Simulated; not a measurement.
# Pb2IF2, a composed functional: a self-consistent calculation at fixed positions

Program: an electronic-structure code (development build), plane waves with its own PAW datasets. The cell is a crystal's, with a point defect. It was generated, and needn't be a real material.

## Input

Lengths are in Å, energies in eV and positions fractional. Keys for the starting density, mixing and convergence are left out.

```yaml
crystal:
  lattice:
    - [4.242079, -0.000428, 0.005138]
    - [-0.000428, 4.197034, 0.023005]
    - [0.010669, 0.047776, 8.65627]
  atoms:
    - { symbol: Pb, position: [0.243132, 0.250759, 0.163763] }
    - { symbol: Pb, position: [0.761896, 0.718502, 0.839586] }
    - { symbol: I, position: [0.25905, 0.219953, 0.65111] }
    - { symbol: F, position: [0.760109, 0.249618, 0.997684] }
    - { symbol: F, position: [0.250982, 0.740062, 0.989973] }
kpoints:
  mp_grid: { grid: [4, 4, 2], shift: [0.5, 0.5, 0.5] }
magnetization:
  spin_polarized: false
scf:
  occupations: { method: gaussian, width: 0.0207 }
  lower_state_search: "off"
hamiltonian:
  pseudopotentials: { kind: paw }
  xc: { exchange: rpw86, correlation: none }
basis:
  ecutwfc: 420
```

## Result

- Free energy: -32809.3282 eV per cell, -6561.8656 eV per atom (its zero depends on the PAW datasets)
- Energy extrapolated to zero smearing: -32809.3282 eV per cell
- Valence electrons: 59
- k-points at the start of the run: 16
- Spin: not polarised

Electrons near each atom are the smooth valence density's integral over a sphere (radii in Å: Pb 1.40, I 1.40, F 0.96). The spheres may overlap, only waves up to 11 Å⁻¹ are summed, and the values aren't ionic charges.

| Atom | Electrons |
|---|---|
| Pb 1 | 11.74 |
| Pb 2 | 11.79 |
| I 3 | 15.08 |
| F 4 | 6.68 |
| F 5 | 6.68 |

Long-wave Fourier components of the smooth valence density, as its integral over the cell times exp(-iG·r), in electrons:

| h k l | d, Å | Re | Im |
|---|---|---|---|
| 0 0 1 | 8.656 | 17.6 | 13.2 |
| 0 0 2 | 4.328 | -0.66 | -11.2 |
| 1 0 0 | 4.242 | 0.77 | -12.8 |
| 0 1 0 | 4.197 | 0.09 | -12.7 |
| 1 0 1 | 3.813 | -3.99 | 6.86 |
| 1 0 -1 | 3.805 | 6.58 | 7.49 |
| 0 1 1 | 3.793 | -8.52 | 7.31 |
| 0 1 -1 | 3.760 | 3.24 | 6.55 |
| 1 0 2 | 3.033 | -22.4 | 4.40 |
| 0 1 2 | 3.030 | -23.5 | 0.40 |
| 1 0 -2 | 3.026 | 22.5 | 2.84 |
| 0 1 -2 | 2.997 | 22.7 | 6.62 |
| 1 -1 0 | 2.984 | 13.2 | -3.33 |
| 1 1 0 | 2.983 | -13.6 | -2.53 |

This state isn't known to be the ground state.
